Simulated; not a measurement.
# La2Se4, r2SCAN: a self-consistent calculation at fixed positions

Program: an electronic-structure code (development build), plane waves with its own PAW datasets. The cell is a known structure type with other elements put in, at an estimated volume. It was generated, and needn't be a real material.

## Input

Lengths are in Å, energies in eV and positions fractional. Keys for the starting density, mixing and convergence are left out.

```yaml
crystal:
  lattice:
    - [4.255531, 0.0, 0.0]
    - [0.0, 4.255531, 0.0]
    - [0.0, 0.0, 8.593086]
  atoms:
    - { symbol: La, position: [0.0, 0.0, 0.018] }
    - { symbol: La, position: [0.5, 0.5, 0.482] }
    - { symbol: Se, position: [0.0, 0.0, 0.385] }
    - { symbol: Se, position: [0.5, 0.5, 0.115] }
    - { symbol: Se, position: [0.5, 0.0, 0.75] }
    - { symbol: Se, position: [0.0, 0.5, 0.75] }
kpoints:
  mp_grid: { grid: [4, 4, 2], shift: [0.0, 0.0, 0.0] }
magnetization:
  spin_polarized: false
scf:
  occupations: { method: fermi_dirac }
  lower_state_search: "off"
hamiltonian:
  pseudopotentials: { kind: paw }
  xc: r2scan
basis:
  ecutwfc: 500
```

## Result

- Free energy: -34453.5997 eV per cell, -5742.2666 eV per atom (its zero depends on the PAW datasets)
- Energy extrapolated to zero smearing: -34453.5804 eV per cell
- Valence electrons: 86
- k-points at the start of the run: 12
- Spin: not polarised

Electrons near each atom are the smooth valence density's integral over a sphere (radii in Å: La 1.40, Se 1.40). The spheres may overlap, only waves up to 11 Å⁻¹ are summed, and the values aren't ionic charges.

| Atom | Electrons |
|---|---|
| La 1 | 8.13 |
| La 2 | 8.13 |
| Se 3 | 15.15 |
| Se 4 | 15.15 |
| Se 5 | 14.95 |
| Se 6 | 14.95 |

Long-wave Fourier components of the smooth valence density, as its integral over the cell times exp(-iG·r), in electrons:

| h k l | d, Å | Re | Im |
|---|---|---|---|
| 0 0 1 | 8.593 | 0.00 | 8.04 |
| 0 0 2 | 4.296 | -10.5 | 0.00 |
| 0 1 1 | 3.813 | -7.80 | 0.00 |
| 0 1 -1 | 3.813 | -7.80 | 0.00 |
| 1 0 1 | 3.813 | -7.80 | 0.00 |
| 1 0 -1 | 3.813 | -7.80 | 0.00 |
| 0 1 2 | 3.023 | 0.00 | 20.1 |
| 0 1 -2 | 3.023 | 0.00 | -20.1 |
| 1 0 2 | 3.023 | 0.00 | 20.1 |
| 1 0 -2 | 3.023 | 0.00 | -20.1 |
| 1 1 0 | 3.009 | 8.12 | 0.00 |
| 1 -1 0 | 3.009 | 8.12 | 0.00 |
| 0 0 3 | 2.864 | 0.00 | -40.8 |
| 1 1 1 | 2.840 | 0.00 | -35.7 |

This state isn't known to be the ground state.
